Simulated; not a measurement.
# As4IO6K, a composed functional: a self-consistent calculation at fixed positions

Program: an electronic-structure code (development build), plane waves with its own PAW datasets. The cell is a known structure type with other elements put in, then strained and with its atoms displaced. It was generated, and needn't be a real material.

## Input

Lengths are in Å, energies in eV and positions fractional. Keys for the starting density, mixing and convergence are left out.

```yaml
crystal:
  lattice:
    - [2.898317, 4.915352, -0.120965]
    - [-2.698018, 4.799709, 0.023997]
    - [-0.247206, -0.095471, 9.257719]
  atoms:
    - { symbol: As, position: [0.332689, 0.337727, 0.205987] }
    - { symbol: As, position: [0.661602, 0.664901, 0.211407] }
    - { symbol: As, position: [0.332814, 0.333713, 0.797259] }
    - { symbol: As, position: [0.654001, 0.678513, 0.792346] }
    - { symbol: I, position: [0.982904, 0.003055, 0.996124] }
    - { symbol: O, position: [0.484595, 0.506418, 0.317677] }
    - { symbol: O, position: [0.500805, 0.006062, 0.326444] }
    - { symbol: O, position: [0.993319, 0.4968, 0.316685] }
    - { symbol: O, position: [0.006458, 0.50128, 0.680506] }
    - { symbol: O, position: [0.490726, 0.996459, 0.677954] }
    - { symbol: O, position: [0.51449, 0.502725, 0.676506] }
    - { symbol: K, position: [0.996887, 0.989997, 0.501537] }
kpoints:
  mp_grid: { grid: [4, 4, 2], shift: [0.5, 0.5, 0.0] }
magnetization:
  spin_polarized: false
scf:
  occupations: { method: fermi_dirac }
  lower_state_search: "off"
hamiltonian:
  pseudopotentials: { kind: paw }
  xc: { exchange: r2scan, correlation: pbesol }
basis:
  ecutwfc: 500
```

## Result

- Free energy: -31982.2726 eV per cell, -2665.1894 eV per atom (its zero depends on the PAW datasets)
- Energy extrapolated to zero smearing: -31982.2726 eV per cell
- Valence electrons: 122
- k-points at the start of the run: 16
- Spin: not polarised

Electrons near each atom are the smooth valence density's integral over a sphere (radii in Å: As 1.40, I 1.40, O 0.95, K 1.40). The spheres may overlap, only waves up to 11 Å⁻¹ are summed, and the values aren't ionic charges.

| Atom | Electrons |
|---|---|
| As 1 | 14.31 |
| As 2 | 14.31 |
| As 3 | 14.07 |
| As 4 | 14.45 |
| I 5 | 15.10 |
| O 6 | 5.70 |
| O 7 | 5.65 |
| O 8 | 5.67 |
| O 9 | 5.62 |
| O 10 | 5.69 |
| O 11 | 5.65 |
| K 12 | 7.78 |

Long-wave Fourier components of the smooth valence density, as the integral over the cell of the density times exp(-iG·r), in electrons:

| h k l | d, Å | Re | Im |
|---|---|---|---|
| 0 0 1 | 9.247 | 7.62 | 0.26 |
| 1 0 0 | 4.929 | -16.1 | 0.55 |
| 1 1 0 | 4.854 | -14.3 | 1.05 |
| 0 1 0 | 4.760 | -14.6 | 0.89 |
| 0 0 2 | 4.623 | -41.2 | 1.20 |
| 1 0 -1 | 4.453 | 4.66 | 0.62 |
| 1 1 -1 | 4.331 | 4.12 | 1.71 |
| 0 1 1 | 4.294 | 3.73 | 0.51 |
| 1 1 1 | 4.265 | 5.53 | 1.15 |
| 1 0 1 | 4.253 | 4.58 | 0.56 |
| 0 1 -1 | 4.173 | 4.86 | -2.83 |
| 1 0 -2 | 3.469 | 41.3 | 1.70 |
| 1 1 -2 | 3.379 | 40.6 | 2.99 |
| 0 1 2 | 3.376 | 41.0 | 0.09 |

This state isn't known to be the ground state.
